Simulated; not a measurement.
# B3N6NaSr4, r2SCAN: a self-consistent calculation at fixed positions

Program: an electronic-structure code (development build), plane waves with its own PAW datasets. The cell is strained, with displaced atoms. It was generated, and needn't be a real material.

## Input

Lengths are in Å, energies in eV and positions fractional. Keys for the starting density, mixing and convergence are left out.

```yaml
crystal:
  lattice:
    - [-3.796077, 3.795753, 3.793043]
    - [3.803525, -3.800488, 3.805227]
    - [3.792962, 3.797373, -3.797778]
  atoms:
    - { symbol: B, position: [0.999105, 0.488014, 0.506834] }
    - { symbol: B, position: [0.499149, 0.996156, 0.503811] }
    - { symbol: B, position: [0.499224, 0.497727, 0.999317] }
    - { symbol: "N", position: [0.007178, 0.332639, 0.316366] }
    - { symbol: "N", position: [0.332384, 0.011296, 0.330995] }
    - { symbol: "N", position: [0.003629, 0.679216, 0.677143] }
    - { symbol: "N", position: [0.673123, 0.993266, 0.668216] }
    - { symbol: "N", position: [0.321016, 0.323975, 0.009125] }
    - { symbol: "N", position: [0.671048, 0.674732, 0.001912] }
    - { symbol: Na, position: [0.006437, 0.013754, 0.996453] }
    - { symbol: Sr, position: [0.503259, 0.499977, 0.49561] }
    - { symbol: Sr, position: [0.495943, 0.988286, 0.98642] }
    - { symbol: Sr, position: [0.004115, 0.999526, 0.502927] }
    - { symbol: Sr, position: [0.011596, 0.493658, 0.007081] }
kpoints:
  mp_grid: { grid: [4, 4, 4], shift: [0.5, 0.5, 0.5] }
magnetization:
  spin_polarized: false
scf:
  occupations: { method: gaussian, width: 0.0828 }
  lower_state_search: "off"
hamiltonian:
  pseudopotentials: { kind: paw }
  xc: r2scan
basis:
  ecutwfc: 500
```

## Result

- Free energy: -18504.8260 eV per cell, -1321.7733 eV per atom (its zero depends on the PAW datasets)
- Energy extrapolated to zero smearing: -18504.8260 eV per cell
- Valence electrons: 88
- k-points at the start of the run: 32
- Spin: not polarised

Electrons near each atom are the smooth valence density's integral over a sphere (radii in Å: B 1.15, N 1.02, Na 1.40, Sr 1.40). The spheres may overlap, only waves up to 11 Å⁻¹ are summed, and the values aren't ionic charges.

| Atom | Electrons |
|---|---|
| B 1 | 4.29 |
| B 2 | 4.56 |
| B 3 | 4.40 |
| N 4 | 5.08 |
| N 5 | 5.08 |
| N 6 | 5.08 |
| N 7 | 5.17 |
| N 8 | 5.08 |
| N 9 | 5.12 |
| Na 10 | 8.51 |
| Sr 11 | 8.05 |
| Sr 12 | 8.04 |
| Sr 13 | 8.03 |
| Sr 14 | 8.05 |

Long-wave Fourier components of the smooth valence density, as its integral over the cell times exp(-iG·r), in electrons:

| h k l | d, Å | Re | Im |
|---|---|---|---|
| 0 1 0 | 5.377 | 6.55 | -0.54 |
| 0 1 -1 | 5.374 | 6.97 | -2.42 |
| 1 -1 0 | 5.372 | 6.96 | 1.54 |
| 0 0 1 | 5.368 | 6.58 | 0.13 |
| 1 0 0 | 5.368 | 6.37 | -1.46 |
| 1 0 -1 | 5.367 | 7.28 | -0.83 |
| 1 1 -1 | 3.799 | 0.28 | -1.97 |
| 1 -1 -1 | 3.798 | 0.41 | 2.16 |
| 1 -1 1 | 3.797 | 0.69 | 1.26 |
| 0 2 -1 | 3.105 | -5.79 | -0.46 |
| 1 -2 0 | 3.105 | -5.05 | 0.38 |
| 1 -2 1 | 3.104 | -6.13 | 0.48 |
| 1 1 0 | 3.102 | -6.34 | -1.24 |
| 0 1 1 | 3.102 | -6.58 | 0.83 |

This state isn't known to be the ground state.
